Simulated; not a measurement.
# Yb4H4Ir4, PBE: a self-consistent calculation at fixed positions

Program: an electronic-structure code (development build), plane waves with its own PAW datasets. The cell is a known structure type with other elements put in, then strained and with its atoms displaced. It was generated, and needn't be a real material.

## Input

Lengths are in Å, energies in eV and positions fractional. Keys for the starting density, mixing and convergence are left out.

```yaml
crystal:
  lattice:
    - [6.22169, 0.144299, -0.045623]
    - [0.090643, 3.736188, 0.117439]
    - [-0.051475, 0.210936, 7.13699]
  atoms:
    - { symbol: Yb, position: [0.956193, 0.28308, 0.690656] }
    - { symbol: Yb, position: [0.499297, 0.769076, 0.199276] }
    - { symbol: Yb, position: [0.482142, 0.243984, 0.804735] }
    - { symbol: Yb, position: [0.001751, 0.724733, 0.322192] }
    - { symbol: H, position: [0.227528, 0.195161, 0.125438] }
    - { symbol: H, position: [0.288876, 0.727132, 0.608975] }
    - { symbol: H, position: [0.709375, 0.249846, 0.385381] }
    - { symbol: H, position: [0.798018, 0.732026, 0.898146] }
    - { symbol: Ir, position: [0.325394, 0.239225, 0.461789] }
    - { symbol: Ir, position: [0.138738, 0.763655, 0.959172] }
    - { symbol: Ir, position: [0.823679, 0.288362, 0.068312] }
    - { symbol: Ir, position: [0.676075, 0.718902, 0.564945] }
kpoints:
  mp_grid: { grid: [3, 5, 3], shift: [0.0, 0.5, 0.0] }
magnetization:
  spin_polarized: false
scf:
  occupations: { method: fermi_dirac }
  lower_state_search: "off"
hamiltonian:
  pseudopotentials: { kind: paw }
  xc: pbe
basis:
  ecutwfc: 420
```

## Result

- Free energy: -102983.6982 eV per cell, -8581.9749 eV per atom (its zero depends on the PAW datasets)
- Energy extrapolated to zero smearing: -102983.4104 eV per cell
- Valence electrons: 168
- k-points at the start of the run: 23
- Spin: not polarised

Electrons near each atom are the smooth valence density's integral over a sphere (radii in Å: Yb 1.40, H 0.66, Ir 1.40). The spheres may overlap, only waves up to 11 Å⁻¹ are summed, and the values aren't ionic charges.

| Atom | Electrons |
|---|---|
| Yb 1 | 22.48 |
| Yb 2 | 22.30 |
| Yb 3 | 22.33 |
| Yb 4 | 22.40 |
| H 5 | 0.54 |
| H 6 | 0.54 |
| H 7 | 0.53 |
| H 8 | 0.56 |
| Ir 9 | 16.07 |
| Ir 10 | 15.99 |
| Ir 11 | 16.06 |
| Ir 12 | 16.21 |

Long-wave Fourier components of the smooth valence density, as its integral over the cell times exp(-iG·r), in electrons:

| h k l | d, Å | Re | Im |
|---|---|---|---|
| 0 0 1 | 7.126 | -3.58 | 0.36 |
| 1 0 0 | 6.216 | 2.07 | 5.08 |
| 1 0 -1 | 4.724 | 0.50 | -0.10 |
| 1 0 1 | 4.646 | -6.10 | -1.96 |
| 0 1 0 | 3.728 | -7.16 | 0.16 |
| 0 0 2 | 3.563 | -16.4 | -3.59 |
| 0 1 1 | 3.390 | 52.1 | -2.25 |
| 1 1 0 | 3.267 | -7.27 | -3.50 |
| 0 1 -1 | 3.223 | -44.4 | 2.07 |
| 1 -1 0 | 3.131 | -10.0 | -9.86 |
| 1 0 -2 | 3.114 | -18.3 | -7.03 |
| 2 0 0 | 3.108 | 41.4 | 10.6 |
| 1 0 2 | 3.069 | 29.2 | -1.54 |
| 1 1 1 | 3.022 | 27.0 | 1.17 |

This state isn't known to be the ground state.
